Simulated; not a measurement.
# CsCl, a composed functional: a self-consistent calculation at fixed positions

Program: an electronic-structure code (development build), plane waves with its own PAW datasets. The cell is a known structure type with other elements put in, then strained and with its atoms displaced. It was generated, and needn't be a real material.

## Input

Lengths are in Å, energies in eV and positions fractional. Keys for the starting density, mixing and convergence are left out.

```yaml
crystal:
  lattice:
    - [4.995112, 0.154659, -0.133823]
    - [0.154659, 4.897588, 0.156942]
    - [-0.133823, 0.156942, 5.05516]
  atoms:
    - { symbol: Cs, position: [0.009202, 0.007959, 0.009476] }
    - { symbol: Cl, position: [0.487084, 0.521082, 0.47869] }
kpoints:
  mp_grid: { grid: [4, 4, 4], shift: [0.5, 0.0, 0.0] }
magnetization:
  spin_polarized: false
scf:
  occupations: { method: fermi_dirac }
  lower_state_search: "off"
hamiltonian:
  pseudopotentials: { kind: paw }
  xc: { exchange: r2scan, correlation: pbe }
basis:
  ecutwfc: 500
```

## Result

- Free energy: -6772.9256 eV per cell, -3386.4628 eV per atom (its zero depends on the PAW datasets)
- Energy extrapolated to zero smearing: -6772.9256 eV per cell
- Valence electrons: 16
- k-points at the start of the run: 32
- Spin: not polarised

Electrons near each atom are the smooth valence density's integral over a sphere (radii in Å: Cs 1.40, Cl 1.28). The spheres may overlap, only waves up to 11 Å⁻¹ are summed, and the values aren't ionic charges.

| Atom | Electrons |
|---|---|
| Cs 1 | 6.67 |
| Cl 2 | 6.19 |

Long-wave Fourier components of the smooth valence density, as its integral over the cell times exp(-iG·r), in electrons:

| h k l | d, Å | Re | Im |
|---|---|---|---|
| 0 0 1 | 5.042 | -0.05 | -1.13 |
| 1 0 0 | 4.982 | -0.09 | -0.80 |
| 0 1 0 | 4.883 | -0.07 | 0.48 |
| 1 0 -1 | 3.648 | 8.71 | -0.23 |
| 0 1 1 | 3.628 | 8.63 | -0.44 |
| 1 1 0 | 3.606 | 8.57 | -0.67 |
| 1 0 1 | 3.448 | 7.98 | 0.47 |
| 0 1 -1 | 3.398 | 7.80 | -1.08 |
| 1 -1 0 | 3.379 | 7.79 | 0.86 |
| 1 1 1 | 2.944 | -0.50 | -0.76 |
| 1 1 -1 | 2.922 | -0.42 | 0.48 |
| 1 -1 -1 | 2.922 | -0.47 | -0.12 |
| 1 -1 1 | 2.704 | -0.35 | -1.15 |
| 0 0 2 | 2.521 | 4.35 | 0.45 |

This state isn't known to be the ground state.
